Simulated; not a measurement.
# CsCdTl3O6, r2SCAN with spin-orbit coupling: a self-consistent calculation at fixed positions

Program: an electronic-structure code (development build), plane waves with its own PAW datasets. The cell is a known structure type with other elements put in, at an estimated volume. It was generated, and needn't be a real material.

## Input

Lengths are in Å, energies in eV and positions fractional. Keys for the starting density, mixing and convergence are left out.

```yaml
crystal:
  lattice:
    - [6.219421, 0.0, 0.0]
    - [0.0, 6.219421, 0.0]
    - [0.0, 0.0, 6.219421]
  atoms:
    - { symbol: Cs, position: [0.0, 0.0, 0.0] }
    - { symbol: Cd, position: [0.5, 0.5, 0.5] }
    - { symbol: Tl, position: [0.0, 0.5, 0.5] }
    - { symbol: Tl, position: [0.5, 0.0, 0.5] }
    - { symbol: Tl, position: [0.5, 0.5, 0.0] }
    - { symbol: O, position: [0.0, 0.24, 0.5] }
    - { symbol: O, position: [0.0, 0.76, 0.5] }
    - { symbol: O, position: [0.5, 0.0, 0.24] }
    - { symbol: O, position: [0.5, 0.0, 0.76] }
    - { symbol: O, position: [0.24, 0.5, 0.0] }
    - { symbol: O, position: [0.76, 0.5, 0.0] }
kpoints:
  mp_grid: { grid: [3, 3, 3], shift: [0.5, 0.5, 0.5] }
magnetization:
  noncollinear: true
  spin_orbit: true
scf:
  occupations: { method: gaussian, width: 0.0325 }
hamiltonian:
  pseudopotentials: { kind: paw_fr }
  xc: r2scan
basis:
  ecutwfc: 500
```

## Result

- Free energy: -51593.7941 eV per cell, -4690.3449 eV per atom (its zero depends on the PAW datasets)
- Energy extrapolated to zero smearing: -51593.7855 eV per cell
- Valence electrons: 104
- k-points at the start of the run: 4
- Spin: spinor wavefunctions, with every site's spin moment under 0.01 μB

Electrons near each atom are the smooth valence density's integral over a sphere (radii in Å: Cs 1.40, Cd 1.40, Tl 1.40, O 0.95). The spheres may overlap, only waves up to 11 Å⁻¹ are summed, and the values aren't ionic charges.

| Atom | Electrons |
|---|---|
| Cs 1 | 6.67 |
| Cd 2 | 18.64 |
| Tl 3 | 13.39 |
| Tl 4 | 13.39 |
| Tl 5 | 13.39 |
| O 6 | 5.90 |
| O 7 | 5.90 |
| O 8 | 5.90 |
| O 9 | 5.90 |
| O 10 | 5.90 |
| O 11 | 5.90 |

Long-wave Fourier components of the smooth valence density, as its integral over the cell times exp(-iG·r), in electrons:

| h k l | d, Å | Re | Im |
|---|---|---|---|
| 0 0 1 | 6.219 | -21.1 | 0.00 |
| 0 1 0 | 6.219 | -21.1 | 0.00 |
| 1 0 0 | 6.219 | -21.1 | 0.00 |
| 0 1 1 | 4.398 | 1.47 | 0.00 |
| 0 1 -1 | 4.398 | 1.47 | 0.00 |
| 1 0 1 | 4.398 | 1.47 | 0.00 |
| 1 0 -1 | 4.398 | 1.47 | 0.00 |
| 1 1 0 | 4.398 | 1.47 | 0.00 |
| 1 -1 0 | 4.398 | 1.47 | 0.00 |
| 1 1 1 | 3.591 | 11.1 | 0.00 |
| 1 1 -1 | 3.591 | 11.1 | 0.00 |
| 1 -1 1 | 3.591 | 11.1 | 0.00 |
| 1 -1 -1 | 3.591 | 11.1 | 0.00 |
| 0 0 2 | 3.110 | 47.4 | 0.00 |

A later search on this cell and these settings reached a lower state, so the state above isn't the ground state.
